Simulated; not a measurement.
# Be2Li2P2, r2SCAN: a self-consistent calculation at fixed positions

Program: an electronic-structure code (development build), plane waves with its own PAW datasets. The cell is a slab in vacuum. It was generated, and needn't be a real material.

## Input

Lengths are in Å, energies in eV and positions fractional. Keys for the starting density, mixing and convergence are left out.

```yaml
crystal:
  lattice:
    - [3.615689, 0.0, 0.0]
    - [0.245057, 3.730478, 0.0]
    - [0.0, 0.0, 13.6922]
  atoms:
    - { symbol: Be, position: [0.928714, 0.996798, 0.061768] }
    - { symbol: Be, position: [0.443229, 0.457925, 0.053722] }
    - { symbol: Li, position: [0.460192, 0.007504, 0.329309] }
    - { symbol: Li, position: [0.92736, 0.484664, 0.177099] }
    - { symbol: P, position: [0.393276, 0.993097, 0.142325] }
    - { symbol: P, position: [0.915209, 0.435835, 0.376588] }
kpoints:
  mp_grid: { grid: [5, 5, 1], shift: [0.5, 0.5, 0.0] }
magnetization:
  spin_polarized: false
scf:
  occupations: { method: fermi_dirac }
  lower_state_search: "off"
hamiltonian:
  pseudopotentials: { kind: paw }
  xc: r2scan
basis:
  ecutwfc: 500
```

## Result

- Free energy: -2113.7584 eV per cell, -352.2931 eV per atom (its zero depends on the PAW datasets)
- Energy extrapolated to zero smearing: -2113.7130 eV per cell
- Valence electrons: 20
- k-points at the start of the run: 13
- Spin: not polarised

Electrons near each atom are the smooth valence density's integral over a sphere (radii in Å: Be 1.31, Li 1.40, P 1.39). The spheres may overlap, only waves up to 11 Å⁻¹ are summed, and the values aren't ionic charges.

| Atom | Electrons |
|---|---|
| Be 1 | 1.98 |
| Be 2 | 1.74 |
| Li 3 | 2.73 |
| Li 4 | 2.95 |
| P 5 | 4.81 |
| P 6 | 4.00 |

Long-wave Fourier components of the smooth valence density, as its integral over the cell times exp(-iG·r), in electrons:

| h k l | d, Å | Re | Im |
|---|---|---|---|
| 0 0 1 | 13.692 | 2.90 | -13.5 |
| 0 0 2 | 6.846 | -1.52 | -1.88 |
| 0 0 3 | 4.564 | 0.26 | -5.13 |
| 0 1 0 | 3.731 | 0.22 | -1.48 |
| 1 0 0 | 3.608 | 0.12 | 0.23 |
| 0 1 1 | 3.599 | 0.34 | 0.11 |
| 0 1 -1 | 3.599 | 2.24 | 0.87 |
| 1 0 1 | 3.489 | -0.76 | -0.95 |
| 1 0 -1 | 3.489 | -0.91 | -1.12 |
| 0 0 4 | 3.423 | -5.50 | -0.48 |
| 0 1 2 | 3.276 | 0.31 | -0.95 |
| 0 1 -2 | 3.276 | -1.14 | 0.94 |
| 1 0 2 | 3.192 | -0.82 | 0.41 |
| 1 0 -2 | 3.192 | 1.49 | -0.22 |

This state isn't known to be the ground state.
